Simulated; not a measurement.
# Ba2O4Cl2Ge2, PBE: a self-consistent calculation at fixed positions

Program: an electronic-structure code (development build), plane waves with its own PAW datasets. The cell is a known structure type with other elements put in, then strained and with its atoms displaced. It was generated, and needn't be a real material.

## Input

Lengths are in Å, energies in eV and positions fractional. Keys for the starting density, mixing and convergence are left out.

```yaml
crystal:
  lattice:
    - [5.623797, 0.148519, 0.092181]
    - [2.649477, -6.124748, 0.10279]
    - [-0.086902, 0.048876, -5.21712]
  atoms:
    - { symbol: Ba, position: [0.887154, 0.255401, 0.726704] }
    - { symbol: Ba, position: [0.107277, 0.741701, 0.263272] }
    - { symbol: O, position: [0.287956, 0.999356, 0.007676] }
    - { symbol: O, position: [0.68993, 0.017131, 0.474143] }
    - { symbol: O, position: [0.680621, 0.978627, 0.002966] }
    - { symbol: O, position: [0.282119, 0.980834, 0.509735] }
    - { symbol: Cl, position: [0.240572, 0.524514, 0.761235] }
    - { symbol: Cl, position: [0.735741, 0.532906, 0.229145] }
    - { symbol: Ge, position: [0.59238, 0.850695, 0.768672] }
    - { symbol: Ge, position: [0.429871, 0.133295, 0.272234] }
kpoints:
  mp_grid: { grid: [4, 3, 4], shift: [0.0, 0.5, 0.0] }
magnetization:
  spin_polarized: false
scf:
  occupations: { method: fermi_dirac, width: 0.0212 }
  lower_state_search: "off"
hamiltonian:
  pseudopotentials: { kind: paw }
  xc: pbe
basis:
  ecutwfc: 420
```

## Result

- Free energy: -24924.4714 eV per cell, -2492.4471 eV per atom (its zero depends on the PAW datasets)
- Energy extrapolated to zero smearing: -24924.4675 eV per cell
- Valence electrons: 86
- k-points at the start of the run: 26
- Spin: not polarised

Electrons near each atom are the smooth valence density's integral over a sphere (radii in Å: Ba 1.40, O 0.95, Cl 1.28, Ge 1.40). The spheres may overlap, only waves up to 11 Å⁻¹ are summed, and the values aren't ionic charges.

| Atom | Electrons |
|---|---|
| Ba 1 | 7.42 |
| Ba 2 | 7.48 |
| O 3 | 5.66 |
| O 4 | 5.79 |
| O 5 | 5.88 |
| O 6 | 5.66 |
| Cl 7 | 6.26 |
| Cl 8 | 6.26 |
| Ge 9 | 13.83 |
| Ge 10 | 13.87 |

Long-wave Fourier components of the smooth valence density, as its integral over the cell times exp(-iG·r), in electrons:

| h k l | d, Å | Re | Im |
|---|---|---|---|
| 0 1 0 | 6.192 | 25.8 | 3.86 |
| 1 0 0 | 5.220 | -17.4 | 0.89 |
| 0 0 1 | 5.214 | -0.56 | -0.94 |
| 1 1 0 | 5.015 | -20.3 | -0.29 |
| 0 1 -1 | 4.028 | 5.04 | 4.96 |
| 0 1 1 | 3.950 | -7.26 | 1.62 |
| 1 0 -1 | 3.732 | 5.43 | -0.18 |
| 1 1 -1 | 3.686 | -9.95 | -2.69 |
| 1 0 1 | 3.647 | -7.36 | 2.84 |
| 1 1 1 | 3.547 | 4.53 | -0.26 |
| 1 -1 0 | 3.413 | -15.2 | 0.01 |
| 1 2 0 | 3.245 | -16.8 | -1.55 |
| 0 2 0 | 3.096 | 13.6 | -1.81 |
| 1 -1 -1 | 2.861 | 30.3 | 1.43 |

This state isn't known to be the ground state.
